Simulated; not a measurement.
# CaMg2As2, r2SCAN: a self-consistent calculation at fixed positions

Program: an electronic-structure code (development build), plane waves with its own PAW datasets. The cell is strained, with displaced atoms. It was generated, and needn't be a real material.

## Input

Lengths are in Å, energies in eV and positions fractional. Keys for the starting density, mixing and convergence are left out.

```yaml
crystal:
  lattice:
    - [2.221991, 3.647944, -0.090263]
    - [-2.208609, 3.640218, -0.050798]
    - [-0.064836, -0.133797, 7.028109]
  atoms:
    - { symbol: Ca, position: [0.982431, 0.033736, 0.022878] }
    - { symbol: Mg, position: [0.305495, 0.303127, 0.624552] }
    - { symbol: Mg, position: [0.720003, 0.61813, 0.379233] }
    - { symbol: As, position: [0.330672, 0.362046, 0.251146] }
    - { symbol: As, position: [0.679217, 0.648703, 0.717146] }
kpoints:
  mp_grid: { grid: [5, 5, 3], shift: [0.5, 0.5, 0.5] }
magnetization:
  spin_polarized: false
scf:
  occupations: { method: gaussian, width: 0.1187 }
  lower_state_search: "off"
hamiltonian:
  pseudopotentials: { kind: paw }
  xc: r2scan
basis:
  ecutwfc: 500
```

## Result

- Free energy: -15408.5653 eV per cell, -3081.7131 eV per atom (its zero depends on the PAW datasets)
- Energy extrapolated to zero smearing: -15408.5653 eV per cell
- Valence electrons: 60
- k-points at the start of the run: 38
- Spin: not polarised

Electrons near each atom are the smooth valence density's integral over a sphere (radii in Å: Ca 1.40, Mg 1.40, As 1.40). The spheres may overlap, only waves up to 11 Å⁻¹ are summed, and the values aren't ionic charges.

| Atom | Electrons |
|---|---|
| Ca 1 | 8.38 |
| Mg 2 | 9.11 |
| Mg 3 | 9.23 |
| As 4 | 14.35 |
| As 5 | 14.36 |

Long-wave Fourier components of the smooth valence density, as the integral over the cell of the density times exp(-iG·r), in electrons:

| h k l | d, Å | Re | Im |
|---|---|---|---|
| 0 0 1 | 7.023 | -7.51 | -1.35 |
| 1 0 0 | 3.790 | -8.22 | 1.40 |
| 0 1 0 | 3.780 | -16.3 | -2.97 |
| 1 1 0 | 3.642 | -13.0 | -1.71 |
| 0 0 2 | 3.512 | -15.0 | -6.19 |
| 1 0 -1 | 3.386 | 19.2 | -0.66 |
| 0 1 -1 | 3.335 | 21.7 | -3.60 |
| 0 1 1 | 3.322 | 4.25 | 0.20 |
| 1 0 1 | 3.287 | 0.61 | -2.61 |
| 1 1 -1 | 3.285 | 2.10 | 5.92 |
| 1 1 1 | 3.184 | 25.0 | -0.83 |
| 1 0 -2 | 2.623 | 21.9 | 0.15 |
| 0 1 -2 | 2.579 | 23.0 | 1.49 |
| 1 1 -2 | 2.578 | 5.17 | -3.88 |

This state isn't known to be the ground state.
